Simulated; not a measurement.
# RhBa7F16, PBE +U: a self-consistent calculation at fixed positions

Program: an electronic-structure code (development build), plane waves with its own PAW datasets. The cell is a crystal's, with a point defect. It was generated, and needn't be a real material.

## Input

Lengths are in Å, energies in eV and positions fractional. Keys for the starting density, mixing and convergence are left out.

```yaml
crystal:
  lattice:
    - [0.0, 6.25754172, 6.25754172]
    - [6.25754172, 0.0, 6.25754172]
    - [6.25754172, 6.25754172, 0.0]
  atoms:
    - { symbol: Rh, position: [0.0, 0.0, 0.0], spin: 4.0 }
    - { symbol: Ba, position: [0.0, 0.0, 0.5] }
    - { symbol: Ba, position: [0.0, 0.5, 0.0] }
    - { symbol: Ba, position: [0.0, 0.5, 0.5] }
    - { symbol: Ba, position: [0.5, 0.0, 0.0] }
    - { symbol: Ba, position: [0.5, 0.0, 0.5] }
    - { symbol: Ba, position: [0.5, 0.5, 0.0] }
    - { symbol: Ba, position: [0.5, 0.5, 0.5] }
    - { symbol: F, position: [0.125, 0.125, 0.125] }
    - { symbol: F, position: [0.125, 0.125, 0.625] }
    - { symbol: F, position: [0.125, 0.625, 0.125] }
    - { symbol: F, position: [0.125, 0.625, 0.625] }
    - { symbol: F, position: [0.625, 0.125, 0.125] }
    - { symbol: F, position: [0.625, 0.125, 0.625] }
    - { symbol: F, position: [0.625, 0.625, 0.125] }
    - { symbol: F, position: [0.625, 0.625, 0.625] }
    - { symbol: F, position: [0.375, 0.375, 0.375] }
    - { symbol: F, position: [0.375, 0.375, 0.875] }
    - { symbol: F, position: [0.375, 0.875, 0.375] }
    - { symbol: F, position: [0.375, 0.875, 0.875] }
    - { symbol: F, position: [0.875, 0.375, 0.375] }
    - { symbol: F, position: [0.875, 0.375, 0.875] }
    - { symbol: F, position: [0.875, 0.875, 0.375] }
    - { symbol: F, position: [0.875, 0.875, 0.875] }
kpoints:
  mp_grid: { grid: [3, 3, 3], shift: [0.0, 0.0, 0.0] }
magnetization:
  spin_polarized: true
scf:
  occupations: { method: fermi_dirac }
hamiltonian:
  pseudopotentials: { kind: paw }
  xc: pbe
  hubbard:
    projectors: all-electron-ortho-atomic
    sites: [{ species: Rh, l: d, u_eff: 6.82 }]
basis:
  ecutwfc: 420
total_charge: 1
```

## Result

- Free energy: -61023.9596 eV per cell, -2542.6650 eV per atom (its zero depends on the PAW datasets)
- Energy extrapolated to zero smearing: -61023.7393 eV per cell
- Valence electrons: 198
- k-points at the start of the run: 4
- Spin: collinear
- Total spin moment of the cell: about 2.9 μB

Electrons near each atom are the smooth valence density's integral over a sphere (radii in Å: Rh 1.40, Ba 1.40, F 0.96). The spheres may overlap, only waves up to 11 Å⁻¹ are summed, and the values aren't ionic charges. The spin moments are the program's own, from other spheres that don't overlap.

| Atom | Electrons | Spin moment, μB |
|---|---|---|
| Rh 1 | 14.96 | 2.65 |
| Ba 2 | 7.34 | 0.00 |
| Ba 3 | 7.34 | 0.00 |
| Ba 4 | 7.34 | 0.00 |
| Ba 5 | 7.34 | 0.00 |
| Ba 6 | 7.34 | 0.00 |
| Ba 7 | 7.34 | 0.00 |
| Ba 8 | 7.34 | 0.00 |
| F 9 | 6.65 | 0.01 |
| F 10 | 6.65 | 0.01 |
| F 11 | 6.65 | 0.01 |
| F 12 | 6.67 | 0.00 |
| F 13 | 6.65 | 0.01 |
| F 14 | 6.67 | 0.00 |
| F 15 | 6.67 | 0.00 |
| F 16 | 6.67 | 0.00 |
| F 17 | 6.67 | 0.00 |
| F 18 | 6.67 | 0.00 |
| F 19 | 6.67 | 0.00 |
| F 20 | 6.65 | 0.01 |
| F 21 | 6.67 | 0.00 |
| F 22 | 6.65 | 0.01 |
| F 23 | 6.65 | 0.01 |
| F 24 | 6.65 | 0.01 |

Eigenvalues of the Hubbard occupation matrices (spin up; spin down):

- Rh 1 4d: 0.99 0.99 0.99 1.00 1.00; 0.06 0.06 0.06 1.00 1.00

Long-wave Fourier components of the smooth valence density, as its integral over the cell times exp(-iG·r), in electrons:

| h k l | d, Å | Re | Im |
|---|---|---|---|
| 1 1 1 | 7.226 | 7.22 | 0.00 |
| 0 0 1 | 7.226 | 7.22 | 0.00 |
| 0 1 0 | 7.226 | 7.22 | 0.00 |
| 1 0 0 | 7.226 | 7.22 | 0.00 |
| 0 1 1 | 6.258 | 7.29 | 0.00 |
| 1 0 1 | 6.258 | 7.29 | 0.00 |
| 1 1 0 | 6.258 | 7.29 | 0.00 |
| 0 1 -1 | 4.425 | 7.23 | 0.00 |
| 1 0 -1 | 4.425 | 7.23 | 0.00 |
| 1 1 2 | 4.425 | 7.23 | 0.00 |
| 1 2 1 | 4.425 | 7.23 | 0.00 |
| 1 -1 0 | 4.425 | 7.23 | 0.00 |
| 2 1 1 | 4.425 | 7.23 | 0.00 |
| 0 2 1 | 3.773 | 7.22 | 0.00 |

This state isn't known to be the ground state.
